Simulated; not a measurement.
# La2Se4V2O2, PBE +U: a self-consistent calculation at fixed positions

Program: an electronic-structure code (development build), plane waves with its own PAW datasets. The cell is strained, with displaced atoms. It was generated, and needn't be a real material.

## Input

Lengths are in Å, energies in eV and positions fractional. Keys for the starting density, mixing and convergence are left out.

```yaml
crystal:
  lattice:
    - [0.028835, 3.889075, 0.011175]
    - [5.857437, -1.901082, -0.053499]
    - [0.09733, -0.024052, -8.521798]
  atoms:
    - { symbol: La, position: [0.211765, 0.446169, 0.791107] }
    - { symbol: La, position: [0.790615, 0.535762, 0.182219] }
    - { symbol: Se, position: [0.963035, 0.915762, 0.805744] }
    - { symbol: Se, position: [0.059933, 0.100539, 0.19709] }
    - { symbol: Se, position: [0.673173, 0.295382, 0.525928] }
    - { symbol: Se, position: [0.386457, 0.731092, 0.4618] }
    - { symbol: V, position: [0.487705, 0.981654, 0.004819] }
    - { symbol: V, position: [0.972898, 0.990941, 0.491583] }
    - { symbol: O, position: [0.615858, 0.305875, 0.93812] }
    - { symbol: O, position: [0.329856, 0.659437, 0.056683] }
kpoints:
  mp_grid: { grid: [5, 3, 2], shift: [0.0, 0.5, 0.5] }
magnetization:
  spin_polarized: true
scf:
  occupations: { method: fermi_dirac, width: 0.0293 }
hamiltonian:
  pseudopotentials: { kind: paw }
  xc: pbe
  hubbard:
    projectors: all-electron-ortho-atomic
    sites:
      - { species: V, l: d, u_eff: 4.47 }
      - { species: O, l: p, u_eff: 3.65 }
    double_counting: amf
basis:
  ecutwfc: 420
```

## Result

- Free energy: -41353.4161 eV per cell, -4135.3416 eV per atom (its zero depends on the PAW datasets)
- Energy extrapolated to zero smearing: -41353.4161 eV per cell
- Valence electrons: 124
- k-points at the start of the run: 15
- Spin: collinear, with every site's spin moment under 0.01 μB

Electrons near each atom are the smooth valence density's integral over a sphere (radii in Å: La 1.40, Se 1.40, V 1.40, O 0.95). The spheres may overlap, only waves up to 11 Å⁻¹ are summed, and the values aren't ionic charges.

| Atom | Electrons |
|---|---|
| La 1 | 8.19 |
| La 2 | 8.24 |
| Se 3 | 15.15 |
| Se 4 | 15.17 |
| Se 5 | 15.13 |
| Se 6 | 15.20 |
| V 7 | 12.38 |
| V 8 | 12.07 |
| O 9 | 5.70 |
| O 10 | 5.75 |

Long-wave Fourier components of the smooth valence density, as its integral over the cell times exp(-iG·r), in electrons:

| h k l | d, Å | Re | Im |
|---|---|---|---|
| 0 0 1 | 8.521 | -2.42 | -1.53 |
| 0 1 0 | 5.870 | 20.2 | -0.27 |
| 0 1 1 | 4.879 | 2.48 | -0.59 |
| 0 1 -1 | 4.790 | 5.33 | 0.02 |
| 0 0 2 | 4.260 | 21.9 | 1.29 |
| 1 0 0 | 3.708 | 4.78 | 0.98 |
| 1 -1 0 | 3.675 | 3.95 | 2.30 |
| 0 1 2 | 3.481 | -7.53 | 6.18 |
| 0 1 -2 | 3.416 | 11.8 | -0.73 |
| 1 0 1 | 3.401 | -4.94 | -4.91 |
| 1 0 -1 | 3.399 | 3.06 | -6.67 |
| 1 -1 -1 | 3.389 | -3.10 | -3.81 |
| 1 -1 1 | 3.360 | 4.69 | -2.77 |
| 0 2 0 | 2.935 | 6.38 | 4.81 |

This state isn't known to be the ground state.
